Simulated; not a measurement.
# Sc2Sn3Zn6, a composed functional: a self-consistent calculation at fixed positions

Program: an electronic-structure code (development build), plane waves with its own PAW datasets. The cell is a known structure type with other elements put in, then strained and with its atoms displaced. It was generated, and needn't be a real material.

## Input

Lengths are in Å, energies in eV and positions fractional. Keys for the starting density, mixing and convergence are left out.

```yaml
crystal:
  lattice:
    - [7.699016, -0.00652, 0.116994]
    - [-3.855155, 6.758909, -0.194192]
    - [0.062643, -0.083896, 4.038978]
  atoms:
    - { symbol: Sc, position: [0.337254, 0.666174, 0.980023] }
    - { symbol: Sc, position: [0.657947, 0.322279, 0.966547] }
    - { symbol: Sn, position: [0.37741, 0.002761, 0.48409] }
    - { symbol: Sn, position: [0.609107, 0.608998, 0.522763] }
    - { symbol: Sn, position: [0.995874, 0.379386, 0.476454] }
    - { symbol: Zn, position: [0.710955, 0.978233, 0.478243] }
    - { symbol: Zn, position: [0.314759, 0.293699, 0.518229] }
    - { symbol: Zn, position: [0.002881, 0.726411, 0.535379] }
    - { symbol: Zn, position: [0.188941, 0.987694, 0.992513] }
    - { symbol: Zn, position: [0.788178, 0.811492, 0.025482] }
    - { symbol: Zn, position: [0.018747, 0.203568, 0.001629] }
kpoints:
  mp_grid: { grid: [3, 3, 5], shift: [0.5, 0.5, 0.5] }
magnetization:
  spin_polarized: false
scf:
  occupations: { method: gaussian, width: 0.0221 }
  lower_state_search: "off"
hamiltonian:
  pseudopotentials: { kind: paw }
  xc: { exchange: { pbe: 0.89, b88: 0.11 }, correlation: pbesol }
basis:
  ecutwfc: 420
```

## Result

- Free energy: -42340.9036 eV per cell, -3849.1731 eV per atom (its zero depends on the PAW datasets)
- Energy extrapolated to zero smearing: -42340.9030 eV per cell
- Valence electrons: 136
- k-points at the start of the run: 23
- Spin: not polarised

Electrons near each atom are the smooth valence density's integral over a sphere (radii in Å: Sc 1.40, Sn 1.40, Zn 1.40). The spheres may overlap, only waves up to 11 Å⁻¹ are summed, and the values aren't ionic charges.

| Atom | Electrons |
|---|---|
| Sc 1 | 9.43 |
| Sc 2 | 9.39 |
| Sn 3 | 12.68 |
| Sn 4 | 12.67 |
| Sn 5 | 12.54 |
| Zn 6 | 11.33 |
| Zn 7 | 11.43 |
| Zn 8 | 11.31 |
| Zn 9 | 11.58 |
| Zn 10 | 11.56 |
| Zn 11 | 11.50 |

Long-wave Fourier components of the smooth valence density, as its integral over the cell times exp(-iG·r), in electrons:

| h k l | d, Å | Re | Im |
|---|---|---|---|
| 0 1 0 | 6.751 | 9.45 | 1.08 |
| 1 -1 0 | 6.689 | 11.5 | -0.44 |
| 1 0 0 | 6.684 | 5.41 | -1.05 |
| 0 0 1 | 4.035 | -14.5 | 2.29 |
| 1 -2 0 | 3.886 | -8.98 | -13.6 |
| 1 1 0 | 3.884 | -11.2 | -10.7 |
| 2 -1 0 | 3.848 | -17.1 | 13.2 |
| 1 -1 1 | 3.529 | 11.0 | 3.96 |
| 0 1 -1 | 3.528 | 8.81 | 3.58 |
| 1 0 1 | 3.464 | 10.7 | -2.26 |
| 1 0 -1 | 3.445 | 6.54 | 0.48 |
| 0 1 1 | 3.403 | 7.09 | -4.44 |
| 1 -1 -1 | 3.386 | 1.28 | 1.35 |
| 0 2 0 | 3.376 | -8.99 | 6.52 |

This state isn't known to be the ground state.
